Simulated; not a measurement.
# Se4Cl4Hg6, PBE: a self-consistent calculation at fixed positions

Program: an electronic-structure code (development build), plane waves with its own PAW datasets. The cell is strained, with displaced atoms. It was generated, and needn't be a real material.

## Input

Lengths are in Å, energies in eV and positions fractional. Keys for the starting density, mixing and convergence are left out.

```yaml
crystal:
  lattice:
    - [-4.531814, 4.47822, 4.568355]
    - [4.460931, -4.387114, 4.406367]
    - [4.519152, 4.374452, -4.477249]
  atoms:
    - { symbol: Se, position: [0.549041, 0.555466, 0.566565] }
    - { symbol: Se, position: [0.519717, 0.023665, 0.978875] }
    - { symbol: Se, position: [0.950292, 0.501142, 0.988559] }
    - { symbol: Se, position: [0.009709, 0.962641, 0.5033] }
    - { symbol: Cl, position: [0.016594, 0.997913, 0.994724] }
    - { symbol: Cl, position: [0.490961, 0.013496, 0.48875] }
    - { symbol: Cl, position: [0.478211, 0.48176, 0.998768] }
    - { symbol: Cl, position: [0.99872, 0.466493, 0.481017] }
    - { symbol: Hg, position: [0.254559, 0.557905, 0.289117] }
    - { symbol: Hg, position: [0.751279, 0.958258, 0.211963] }
    - { symbol: Hg, position: [0.307399, 0.240544, 0.551341] }
    - { symbol: Hg, position: [0.189142, 0.768909, 0.958681] }
    - { symbol: Hg, position: [0.53337, 0.275923, 0.254212] }
    - { symbol: Hg, position: [0.936519, 0.177246, 0.741091] }
kpoints:
  mp_grid: { grid: [3, 3, 3], shift: [0.5, 0.0, 0.0] }
magnetization:
  spin_polarized: false
scf:
  occupations: { method: fermi_dirac }
  lower_state_search: "off"
hamiltonian:
  pseudopotentials: { kind: paw }
  xc: pbe
basis:
  ecutwfc: 420
```

## Result

- Free energy: -109079.3732 eV per cell, -7791.3838 eV per atom (its zero depends on the PAW datasets)
- Energy extrapolated to zero smearing: -109079.3732 eV per cell
- Valence electrons: 212
- k-points at the start of the run: 14
- Spin: not polarised

Electrons near each atom are the smooth valence density's integral over a sphere (radii in Å: Se 1.40, Cl 1.28, Hg 1.40). The spheres may overlap, only waves up to 11 Å⁻¹ are summed, and the values aren't ionic charges.

| Atom | Electrons |
|---|---|
| Se 1 | 15.05 |
| Se 2 | 15.27 |
| Se 3 | 15.14 |
| Se 4 | 15.27 |
| Cl 5 | 6.23 |
| Cl 6 | 6.21 |
| Cl 7 | 6.18 |
| Cl 8 | 6.18 |
| Hg 9 | 18.59 |
| Hg 10 | 18.70 |
| Hg 11 | 18.70 |
| Hg 12 | 18.65 |
| Hg 13 | 18.67 |
| Hg 14 | 18.63 |

Long-wave Fourier components of the smooth valence density, as its integral over the cell times exp(-iG·r), in electrons:

| h k l | d, Å | Re | Im |
|---|---|---|---|
| 1 0 -1 | 6.397 | 5.56 | -17.6 |
| 1 0 0 | 6.367 | -0.89 | -14.5 |
| 1 -1 0 | 6.312 | -0.02 | 9.33 |
| 0 1 0 | 6.298 | 8.88 | -18.7 |
| 0 0 1 | 6.295 | -0.16 | -16.0 |
| 0 1 -1 | 6.238 | -1.29 | 18.8 |
| 1 -1 -1 | 4.490 | -56.6 | -11.4 |
| 1 1 -1 | 4.486 | -55.9 | -0.20 |
| 1 -1 1 | 4.426 | -52.4 | 4.13 |
| 2 0 -1 | 3.702 | 12.3 | -32.2 |
| 2 -1 -1 | 3.692 | -15.1 | 24.5 |
| 2 -1 0 | 3.668 | -20.5 | 25.3 |
| 1 0 -2 | 3.660 | -8.33 | -35.8 |
| 1 1 0 | 3.659 | 16.2 | 33.2 |

This state isn't known to be the ground state.
